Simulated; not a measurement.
# In2Sn2Zr3, r2SCAN: a self-consistent calculation at fixed positions

Program: an electronic-structure code (development build), plane waves with its own PAW datasets. The cell is a known structure type with other elements put in, at an estimated volume. It was generated, and needn't be a real material.

## Input

Lengths are in Å, energies in eV and positions fractional. Keys for the starting density, mixing and convergence are left out.

```yaml
crystal:
  lattice:
    - [0.0, 0.0, 4.888864]
    - [4.294348, 0.0, 0.0]
    - [2.147174, 9.644055, -2.444432]
  atoms:
    - { symbol: In, position: [0.4378, 0.0622, 0.8756] }
    - { symbol: In, position: [0.5622, 0.9378, 0.1244] }
    - { symbol: Sn, position: [0.3629, 0.6371, 0.7258] }
    - { symbol: Sn, position: [0.6371, 0.3629, 0.2742] }
    - { symbol: Zr, position: [0.0, 0.5, 0.0] }
    - { symbol: Zr, position: [0.1829, 0.8171, 0.3658] }
    - { symbol: Zr, position: [0.8171, 0.1829, 0.6342] }
kpoints:
  mp_grid: { grid: [4, 4, 2], shift: [0.5, 0.0, 0.5] }
magnetization:
  spin_polarized: false
scf:
  occupations: { method: fermi_dirac, width: 0.0126 }
  lower_state_search: "off"
hamiltonian:
  pseudopotentials: { kind: paw }
  xc: r2scan
basis:
  ecutwfc: 500
```

## Result

- Free energy: -35882.9279 eV per cell, -5126.1326 eV per atom (its zero depends on the PAW datasets)
- Energy extrapolated to zero smearing: -35882.9268 eV per cell
- Valence electrons: 90
- k-points at the start of the run: 16
- Spin: not polarised

Electrons near each atom are the smooth valence density's integral over a sphere (radii in Å: In 1.40, Sn 1.40, Zr 1.40). The spheres may overlap, only waves up to 11 Å⁻¹ are summed, and the values aren't ionic charges.

| Atom | Electrons |
|---|---|
| In 1 | 11.84 |
| In 2 | 11.84 |
| Sn 3 | 12.37 |
| Sn 4 | 12.37 |
| Zr 5 | 9.65 |
| Zr 6 | 9.62 |
| Zr 7 | 9.62 |

Long-wave Fourier components of the smooth valence density, as its integral over the cell times exp(-iG·r), in electrons:

| h k l | d, Å | Re | Im |
|---|---|---|---|
| 0 0 1 | 9.644 | 9.65 | 0.00 |
| 0 0 2 | 4.822 | -14.2 | 0.00 |
| 1 0 0 | 4.739 | -17.4 | 0.00 |
| 1 0 -1 | 4.739 | -17.4 | 0.00 |
| 0 1 0 | 4.192 | 2.88 | 0.00 |
| 0 1 1 | 4.192 | 2.88 | 0.00 |
| 1 0 1 | 3.892 | 2.89 | 0.00 |
| 1 0 -2 | 3.892 | 2.90 | 0.00 |
| 0 1 2 | 3.571 | 2.64 | 0.00 |
| 0 1 -1 | 3.571 | 2.63 | 0.00 |
| 1 1 0 | 3.226 | 7.44 | 0.00 |
| 1 -1 -1 | 3.226 | 7.44 | 0.00 |
| 0 0 3 | 3.215 | 12.7 | 0.00 |
| 1 1 1 | 3.060 | -27.1 | 0.00 |

This state isn't known to be the ground state.
